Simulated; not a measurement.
# YSi2Pt2, r2SCAN: a self-consistent calculation at fixed positions

Program: an electronic-structure code (development build), plane waves with its own PAW datasets. The cell is strained, with displaced atoms. It was generated, and needn't be a real material.

## Input

Lengths are in Å, energies in eV and positions fractional. Keys for the starting density, mixing and convergence are left out.

```yaml
crystal:
  lattice:
    - [-0.06242, 4.084927, -0.019478]
    - [4.152785, -0.06242, -0.0861]
    - [2.146723, 2.034225, -4.879154]
  atoms:
    - { symbol: "Y", position: [0.990338, 0.982259, 0.039083] }
    - { symbol: Si, position: [0.346129, 0.325003, 0.230316] }
    - { symbol: Si, position: [0.616442, 0.620313, 0.770379] }
    - { symbol: Pt, position: [0.778101, 0.252016, 0.483116] }
    - { symbol: Pt, position: [0.270803, 0.75344, 0.500788] }
kpoints:
  mp_grid: { grid: [5, 5, 4], shift: [0.5, 0.5, 0.0] }
magnetization:
  spin_polarized: false
scf:
  occupations: { method: fermi_dirac }
  lower_state_search: "off"
hamiltonian:
  pseudopotentials: { kind: paw }
  xc: r2scan
basis:
  ecutwfc: 500
```

## Result

- Free energy: -30215.8680 eV per cell, -6043.1736 eV per atom (its zero depends on the PAW datasets)
- Energy extrapolated to zero smearing: -30215.8245 eV per cell
- Valence electrons: 55
- k-points at the start of the run: 51
- Spin: not polarised

Electrons near each atom are the smooth valence density's integral over a sphere (radii in Å: Y 1.40, Si 1.40, Pt 1.40). The spheres may overlap, only waves up to 11 Å⁻¹ are summed, and the values aren't ionic charges.

| Atom | Electrons |
|---|---|
| Y 1 | 8.93 |
| Si 2 | 4.41 |
| Si 3 | 3.97 |
| Pt 4 | 17.41 |
| Pt 5 | 17.42 |

Long-wave Fourier components of the smooth valence density, as the integral over the cell of the density times exp(-iG·r), in electrons:

| h k l | d, Å | Re | Im |
|---|---|---|---|
| 0 0 1 | 4.823 | -20.9 | -3.44 |
| 0 1 1 | 3.870 | 1.82 | -1.54 |
| 1 0 1 | 3.775 | 4.32 | -1.67 |
| 0 1 0 | 3.754 | 4.51 | 0.35 |
| 1 0 0 | 3.746 | 4.78 | 0.02 |
| 1 -1 0 | 2.956 | -14.1 | 2.58 |
| 1 1 1 | 2.867 | -14.2 | 2.75 |
| 0 1 2 | 2.595 | 6.62 | -1.37 |
| 1 -1 -1 | 2.546 | 22.3 | -2.60 |
| 1 0 2 | 2.539 | 2.65 | -1.63 |
| 1 0 -1 | 2.513 | 3.19 | 1.65 |
| 1 1 2 | 2.505 | 22.2 | -2.41 |
| 1 -1 1 | 2.495 | 21.7 | -2.74 |
| 0 1 -1 | 2.491 | 5.40 | 1.51 |

This state isn't known to be the ground state.
